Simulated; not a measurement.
# O4ZnClBi2, r2SCAN: a self-consistent calculation at fixed positions

Program: an electronic-structure code (development build), plane waves with its own PAW datasets. The cell is a known structure type with other elements put in, then strained and with its atoms displaced. It was generated, and needn't be a real material.

## Input

Lengths are in Å, energies in eV and positions fractional. Keys for the starting density, mixing and convergence are left out.

```yaml
crystal:
  lattice:
    - [3.754301, 0.01544, 0.043011]
    - [0.01544, 3.761519, -0.029082]
    - [0.098813, -0.066811, 8.376774]
  atoms:
    - { symbol: O, position: [0.48545, 0.985592, 0.853135] }
    - { symbol: O, position: [0.980236, 0.526827, 0.826518] }
    - { symbol: O, position: [0.514439, 0.011521, 0.154715] }
    - { symbol: O, position: [0.001129, 0.478956, 0.175384] }
    - { symbol: Zn, position: [0.996778, 0.986052, 0.008189] }
    - { symbol: Cl, position: [0.029506, 0.01037, 0.503456] }
    - { symbol: Bi, position: [0.507387, 0.508561, 0.699681] }
    - { symbol: Bi, position: [0.508923, 0.482165, 0.291412] }
kpoints:
  mp_grid: { grid: [5, 5, 2], shift: [0.0, 0.0, 0.0] }
magnetization:
  spin_polarized: false
scf:
  occupations: { method: fermi_dirac }
  lower_state_search: "off"
hamiltonian:
  pseudopotentials: { kind: paw }
  xc: r2scan
basis:
  ecutwfc: 500
```

## Result

- Free energy: -31503.6482 eV per cell, -3937.9560 eV per atom (its zero depends on the PAW datasets)
- Energy extrapolated to zero smearing: -31503.5849 eV per cell
- Valence electrons: 73
- k-points at the start of the run: 26
- Spin: not polarised

Electrons near each atom are the smooth valence density's integral over a sphere (radii in Å: O 0.95, Zn 1.40, Cl 1.28, Bi 1.40). The spheres may overlap, only waves up to 11 Å⁻¹ are summed, and the values aren't ionic charges.

| Atom | Electrons |
|---|---|
| O 1 | 5.59 |
| O 2 | 5.66 |
| O 3 | 5.67 |
| O 4 | 5.71 |
| Zn 5 | 10.97 |
| Cl 6 | 6.28 |
| Bi 7 | 12.82 |
| Bi 8 | 12.92 |

Long-wave Fourier components of the smooth valence density, as its integral over the cell times exp(-iG·r), in electrons:

| h k l | d, Å | Re | Im |
|---|---|---|---|
| 0 0 1 | 8.374 | 9.30 | -0.85 |
| 0 0 2 | 4.187 | -12.0 | -1.92 |
| 0 1 0 | 3.761 | -5.14 | 0.23 |
| 1 0 0 | 3.753 | -5.21 | 0.89 |
| 1 0 1 | 3.455 | 9.09 | 0.80 |
| 0 1 -1 | 3.451 | 14.5 | 1.68 |
| 0 1 1 | 3.411 | 7.88 | 0.94 |
| 1 0 -1 | 3.396 | 8.50 | 1.10 |
| 1 0 2 | 2.828 | 21.4 | -1.79 |
| 0 1 -2 | 2.820 | 26.6 | 1.02 |
| 0 0 3 | 2.791 | -0.72 | 0.65 |
| 0 1 2 | 2.776 | 24.2 | 0.59 |
| 1 0 -2 | 2.763 | 20.4 | -0.92 |
| 1 1 0 | 2.668 | 8.02 | -0.59 |

This state isn't known to be the ground state.
